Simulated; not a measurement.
# Sc2In2Ag4, PBE: a self-consistent calculation at fixed positions

Program: an electronic-structure code (development build), plane waves with its own PAW datasets. The cell is strained, with displaced atoms. It was generated, and needn't be a real material.

## Input

Lengths are in Å, energies in eV and positions fractional. Keys for the starting density, mixing and convergence are left out.

```yaml
crystal:
  lattice:
    - [-6.828001, 3.466922, 3.336308]
    - [3.574683, 0.226115, 3.431559]
    - [3.569673, 3.547141, 0.231125]
  atoms:
    - { symbol: Sc, position: [0.266221, 0.697984, 0.81014] }
    - { symbol: Sc, position: [0.759976, 0.247809, 0.327442] }
    - { symbol: In, position: [0.006065, 0.960081, 0.040565] }
    - { symbol: In, position: [0.510146, 0.50017, 0.515521] }
    - { symbol: Ag, position: [0.122644, 0.404274, 0.387292] }
    - { symbol: Ag, position: [0.617905, 0.83695, 0.927151] }
    - { symbol: Ag, position: [0.38831, 0.142217, 0.098174] }
    - { symbol: Ag, position: [0.872115, 0.615033, 0.659545] }
kpoints:
  mp_grid: { grid: [3, 5, 5], shift: [0.0, 0.0, 0.5] }
magnetization:
  spin_polarized: false
scf:
  occupations: { method: cold, width: 0.0122 }
  lower_state_search: "off"
hamiltonian:
  pseudopotentials: { kind: paw }
  xc: pbe
basis:
  ecutwfc: 420
```

## Result

- Free energy: -45831.1405 eV per cell, -5728.8926 eV per atom (its zero depends on the PAW datasets)
- Energy extrapolated to zero smearing: -45831.1404 eV per cell
- Valence electrons: 124
- k-points at the start of the run: 38
- Spin: not polarised

Electrons near each atom are the smooth valence density's integral over a sphere (radii in Å: Sc 1.40, In 1.40, Ag 1.40). The spheres may overlap, only waves up to 11 Å⁻¹ are summed, and the values aren't ionic charges.

| Atom | Electrons |
|---|---|
| Sc 1 | 9.46 |
| Sc 2 | 9.46 |
| In 3 | 11.52 |
| In 4 | 11.54 |
| Ag 5 | 18.15 |
| Ag 6 | 18.17 |
| Ag 7 | 18.15 |
| Ag 8 | 18.10 |

Long-wave Fourier components of the smooth valence density, as the integral over the cell of the density times exp(-iG·r), in electrons:

| h k l | d, Å | Re | Im |
|---|---|---|---|
| 1 0 0 | 7.919 | -1.97 | 1.28 |
| 1 -1 -1 | 4.326 | 2.12 | -4.70 |
| 0 1 1 | 4.205 | 8.02 | 2.70 |
| 0 0 1 | 4.090 | 5.23 | -0.27 |
| 0 1 0 | 3.996 | -9.10 | 4.45 |
| 2 0 0 | 3.959 | 7.06 | 0.50 |
| 1 -1 0 | 3.852 | 3.16 | 0.01 |
| 1 0 -1 | 3.839 | -2.99 | -3.10 |
| 2 -1 -1 | 3.488 | -23.6 | -5.49 |
| 1 0 1 | 3.458 | -25.9 | -4.51 |
| 1 1 0 | 3.338 | -23.5 | 2.39 |
| 1 1 1 | 3.305 | -1.88 | -1.33 |
| 2 -1 0 | 3.100 | -1.05 | 1.13 |
| 2 0 -1 | 3.046 | 9.92 | 4.96 |

This state isn't known to be the ground state.
